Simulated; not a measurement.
# F6PtOs2, PBE: a self-consistent calculation at fixed positions

Program: an electronic-structure code (development build), plane waves with its own PAW datasets. The cell is a known structure type with other elements put in, then strained and with its atoms displaced. It was generated, and needn't be a real material.

## Input

Lengths are in Å, energies in eV and positions fractional. Keys for the starting density, mixing and convergence are left out.

```yaml
crystal:
  lattice:
    - [5.190087, -0.027712, -0.034525]
    - [-2.619043, 4.404565, -0.033602]
    - [-0.027812, -0.047313, 4.093407]
  atoms:
    - { symbol: F, position: [0.131915, 0.853914, 0.248206] }
    - { symbol: F, position: [0.14203, 0.28956, 0.234887] }
    - { symbol: F, position: [0.716006, 0.867216, 0.270041] }
    - { symbol: F, position: [0.857595, 0.156351, 0.761873] }
    - { symbol: F, position: [0.281487, 0.154523, 0.711726] }
    - { symbol: F, position: [0.856392, 0.699015, 0.73311] }
    - { symbol: Pt, position: [0.979158, 0.994969, 0.995375] }
    - { symbol: Os, position: [0.331397, 0.668049, 0.717916] }
    - { symbol: Os, position: [0.670078, 0.318721, 0.247866] }
kpoints:
  mp_grid: { grid: [4, 4, 5], shift: [0.0, 0.0, 0.5] }
magnetization:
  spin_polarized: false
scf:
  occupations: { method: fermi_dirac }
  lower_state_search: "off"
hamiltonian:
  pseudopotentials: { kind: paw }
  xc: pbe
basis:
  ecutwfc: 420
```

## Result

- Free energy: -40107.3425 eV per cell, -4456.3714 eV per atom (its zero depends on the PAW datasets)
- Energy extrapolated to zero smearing: -40107.0719 eV per cell
- Valence electrons: 92
- k-points at the start of the run: 42
- Spin: not polarised

Electrons near each atom are the smooth valence density's integral over a sphere (radii in Å: F 0.96, Pt 1.40, Os 1.40). The spheres may overlap, only waves up to 11 Å⁻¹ are summed, and the values aren't ionic charges.

| Atom | Electrons |
|---|---|
| F 1 | 7.01 |
| F 2 | 7.14 |
| F 3 | 7.07 |
| F 4 | 7.17 |
| F 5 | 6.86 |
| F 6 | 7.01 |
| Pt 7 | 22.53 |
| Os 8 | 14.31 |
| Os 9 | 14.32 |

Long-wave Fourier components of the smooth valence density, as its integral over the cell times exp(-iG·r), in electrons:

| h k l | d, Å | Re | Im |
|---|---|---|---|
| 1 -1 0 | 4.489 | 12.3 | 2.15 |
| 1 0 0 | 4.446 | 15.1 | 2.11 |
| 0 1 0 | 4.390 | 14.1 | -0.86 |
| 0 0 1 | 4.092 | 9.33 | 0.00 |
| 1 0 -1 | 3.047 | 2.46 | 3.04 |
| 0 1 -1 | 3.029 | 20.1 | -0.53 |
| 1 -1 1 | 3.024 | 1.53 | 1.70 |
| 1 -1 -1 | 3.024 | 18.7 | 0.25 |
| 1 0 1 | 2.976 | 21.2 | 3.17 |
| 0 1 1 | 2.959 | 1.39 | -3.62 |
| 2 -1 0 | 2.595 | 16.8 | -0.56 |
| 1 -2 0 | 2.561 | 15.5 | 0.41 |
| 1 1 0 | 2.537 | 15.9 | 2.17 |
| 2 -2 0 | 2.245 | -9.53 | 0.85 |

This state isn't known to be the ground state.
